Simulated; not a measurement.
# Fe2O4Rb2, a composed functional: a self-consistent calculation at fixed positions

Program: an electronic-structure code (development build), plane waves with its own PAW datasets. The cell is a known structure type with other elements put in, at an estimated volume. It was generated, and needn't be a real material.

## Input

Lengths are in Å, energies in eV and positions fractional. Keys for the starting density, mixing and convergence are left out.

```yaml
crystal:
  lattice:
    - [4.77967098, 0.0, 0.0]
    - [2.38983549, -6.00958563, 0.0]
    - [0.0, 0.0, -5.42962521]
  atoms:
    - { symbol: Fe, position: [0.0, 0.0, 0.75] }
    - { symbol: Fe, position: [0.0, 0.0, 0.25] }
    - { symbol: O, position: [0.104, 0.792, 0.0] }
    - { symbol: O, position: [0.896, 0.208, 0.5] }
    - { symbol: O, position: [0.896, 0.208, 0.0] }
    - { symbol: O, position: [0.104, 0.792, 0.5] }
    - { symbol: Rb, position: [0.308, 0.384, 0.75] }
    - { symbol: Rb, position: [0.692, 0.616, 0.25] }
kpoints:
  mp_grid: { grid: [4, 3, 4], shift: [0.0, 0.0, 0.0] }
magnetization:
  spin_polarized: false
scf:
  occupations: { method: fermi_dirac }
  lower_state_search: "off"
hamiltonian:
  pseudopotentials: { kind: paw }
  xc: { exchange: rpw86, correlation: none }
basis:
  ecutwfc: 420
```

## Result

- Free energy: -17718.3111 eV per cell, -2214.7889 eV per atom (its zero depends on the PAW datasets)
- Energy extrapolated to zero smearing: -17718.1145 eV per cell
- Valence electrons: 74
- k-points at the start of the run: 21
- Spin: not polarised

Electrons near each atom are the smooth valence density's integral over a sphere (radii in Å: Fe 1.40, O 0.95, Rb 1.40). The spheres may overlap, only waves up to 11 Å⁻¹ are summed, and the values aren't ionic charges.

| Atom | Electrons |
|---|---|
| Fe 1 | 16.78 |
| Fe 2 | 16.78 |
| O 3 | 5.66 |
| O 4 | 5.66 |
| O 5 | 5.66 |
| O 6 | 5.66 |
| Rb 7 | 7.47 |
| Rb 8 | 7.47 |

Long-wave Fourier components of the smooth valence density, as its integral over the cell times exp(-iG·r), in electrons:

| h k l | d, Å | Re | Im |
|---|---|---|---|
| 0 1 0 | 6.010 | 24.1 | 0.00 |
| 1 0 0 | 4.441 | 39.3 | 0.00 |
| 1 1 0 | 4.441 | 39.3 | 0.00 |
| 0 1 1 | 4.029 | 7.52 | 0.00 |
| 0 1 -1 | 4.029 | -7.52 | 0.00 |
| 1 0 1 | 3.438 | 9.14 | 0.00 |
| 1 0 -1 | 3.438 | -9.14 | 0.00 |
| 1 1 1 | 3.438 | -9.14 | 0.00 |
| 1 1 -1 | 3.438 | 9.14 | 0.00 |
| 1 2 0 | 3.070 | 23.3 | 0.00 |
| 1 -1 0 | 3.070 | 23.3 | 0.00 |
| 0 2 0 | 3.005 | 8.00 | 0.00 |
| 0 0 2 | 2.715 | -11.9 | 0.00 |
| 1 2 1 | 2.673 | 3.27 | 0.00 |

This state isn't known to be the ground state.
